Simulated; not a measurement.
# NaBiRb2Cl6, PBE: a self-consistent calculation at fixed positions

Program: an electronic-structure code (development build), plane waves with its own PAW datasets. The cell is a known structure type with other elements put in, at an estimated volume. It was generated, and needn't be a real material.

## Input

Lengths are in Å, energies in eV and positions fractional. Keys for the starting density, mixing and convergence are left out.

```yaml
crystal:
  lattice:
    - [0.0, 5.516129, 5.516129]
    - [5.516129, 0.0, 5.516129]
    - [5.516129, 5.516129, 0.0]
  atoms:
    - { symbol: Na, position: [0.0, 0.0, 0.0] }
    - { symbol: Bi, position: [0.5, 0.5, 0.5] }
    - { symbol: Rb, position: [0.25, 0.25, 0.25] }
    - { symbol: Rb, position: [0.75, 0.75, 0.75] }
    - { symbol: Cl, position: [0.7477, 0.2523, 0.2523] }
    - { symbol: Cl, position: [0.2523, 0.7477, 0.2523] }
    - { symbol: Cl, position: [0.2523, 0.7477, 0.7477] }
    - { symbol: Cl, position: [0.7477, 0.2523, 0.7477] }
    - { symbol: Cl, position: [0.2523, 0.2523, 0.7477] }
    - { symbol: Cl, position: [0.7477, 0.7477, 0.2523] }
kpoints:
  mp_grid: { grid: [3, 3, 3], shift: [0.0, 0.0, 0.0] }
magnetization:
  spin_polarized: false
scf:
  occupations: { method: fermi_dirac }
  lower_state_search: "off"
hamiltonian:
  pseudopotentials: { kind: paw }
  xc: pbe
basis:
  ecutwfc: 420
```

## Result

- Free energy: -26910.4417 eV per cell, -2691.0442 eV per atom (its zero depends on the PAW datasets)
- Energy extrapolated to zero smearing: -26910.4417 eV per cell
- Valence electrons: 84
- k-points at the start of the run: 4
- Spin: not polarised

Electrons near each atom are the smooth valence density's integral over a sphere (radii in Å: Na 1.40, Bi 1.40, Rb 1.40, Cl 1.28). The spheres may overlap, only waves up to 11 Å⁻¹ are summed, and the values aren't ionic charges.

| Atom | Electrons |
|---|---|
| Na 1 | 8.25 |
| Bi 2 | 12.53 |
| Rb 3 | 7.41 |
| Rb 4 | 7.41 |
| Cl 5 | 6.20 |
| Cl 6 | 6.20 |
| Cl 7 | 6.20 |
| Cl 8 | 6.20 |
| Cl 9 | 6.20 |
| Cl 10 | 6.20 |

Long-wave Fourier components of the smooth valence density, as its integral over the cell times exp(-iG·r), in electrons:

| h k l | d, Å | Re | Im |
|---|---|---|---|
| 0 0 1 | 6.370 | -4.86 | 0.00 |
| 0 1 0 | 6.370 | -4.86 | 0.00 |
| 1 0 0 | 6.370 | -4.86 | 0.00 |
| 1 1 1 | 6.370 | -4.86 | 0.00 |
| 0 1 1 | 5.516 | 17.8 | 0.00 |
| 1 0 1 | 5.516 | 17.8 | 0.00 |
| 1 1 0 | 5.516 | 17.8 | 0.00 |
| 0 1 -1 | 3.901 | 18.3 | 0.00 |
| 1 0 -1 | 3.901 | 18.3 | 0.00 |
| 1 1 2 | 3.901 | 18.3 | 0.00 |
| 1 -1 0 | 3.901 | 18.3 | 0.00 |
| 1 2 1 | 3.901 | 18.3 | 0.00 |
| 2 1 1 | 3.901 | 18.3 | 0.00 |
| 0 1 2 | 3.326 | -1.59 | 0.00 |

This state isn't known to be the ground state.
